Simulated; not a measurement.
# NiCr2S4, r2SCAN: a self-consistent calculation at fixed positions

Program: an electronic-structure code (development build), plane waves with its own PAW datasets. The cell matches entry 1008079 of the Crystallography Open Database, at 1.037 times its volume per atom.

## Input

Lengths are in Å, energies in eV and positions fractional. Keys for the starting density, mixing and convergence are left out.

```yaml
crystal:
  lattice:
    - [0.0, 3.461877, 0.0]
    - [6.012734, 0.0, 0.0]
    - [-2.903047, 1.730939, -5.637252]
  atoms:
    - { symbol: Ni, position: [0.5, 0.5, 0.0] }
    - { symbol: Cr, position: [0.242, 0.7673, 0.516] }
    - { symbol: Cr, position: [0.758, 0.2327, 0.484] }
    - { symbol: S, position: [0.87, 0.478, 0.26] }
    - { symbol: S, position: [0.13, 0.522, 0.74] }
    - { symbol: S, position: [0.381, 0.942, 0.238] }
    - { symbol: S, position: [0.619, 0.058, 0.762] }
kpoints:
  mp_grid: { grid: [5, 4, 3], shift: [0.5, 0.0, 0.5] }
magnetization:
  spin_polarized: false
scf:
  occupations: { method: fermi_dirac }
  lower_state_search: "off"
hamiltonian:
  pseudopotentials: { kind: paw }
  xc: r2scan
basis:
  ecutwfc: 500
```

## Result

- Free energy: -16236.0785 eV per cell, -2319.4398 eV per atom (its zero depends on the PAW datasets)
- Energy extrapolated to zero smearing: -16235.8947 eV per cell
- Valence electrons: 70
- k-points at the start of the run: 31
- Spin: not polarised

Electrons near each atom are the smooth valence density's integral over a sphere (radii in Å: Ni 1.38, Cr 1.40, S 1.32). The spheres may overlap, only waves up to 11 Å⁻¹ are summed, and the values aren't ionic charges.

| Atom | Electrons |
|---|---|
| Ni 1 | 17.61 |
| Cr 2 | 13.29 |
| Cr 3 | 13.29 |
| S 4 | 5.41 |
| S 5 | 5.41 |
| S 6 | 5.36 |
| S 7 | 5.36 |

Long-wave Fourier components of the smooth valence density, as its integral over the cell times exp(-iG·r), in electrons:

| h k l | d, Å | Re | Im |
|---|---|---|---|
| 0 0 1 | 5.637 | -7.74 | 0.00 |
| 0 1 0 | 5.346 | -14.1 | 0.00 |
| 0 1 -1 | 5.265 | -17.1 | 0.00 |
| 1 0 0 | 3.309 | -13.4 | 0.00 |
| 1 0 1 | 3.309 | -13.4 | 0.00 |
| 0 1 1 | 3.213 | -16.0 | 0.00 |
| 0 1 -2 | 3.161 | -15.6 | 0.00 |
| 0 2 -1 | 3.006 | 27.2 | 0.00 |
| 1 1 0 | 3.000 | 26.9 | 0.00 |
| 1 -1 1 | 3.000 | 26.9 | 0.00 |
| 0 0 2 | 2.819 | 21.5 | 0.00 |
| 0 2 0 | 2.673 | 3.14 | 0.00 |
| 1 1 1 | 2.658 | -11.0 | 0.00 |
| 1 -1 0 | 2.658 | -11.0 | 0.00 |

This state isn't known to be the ground state.
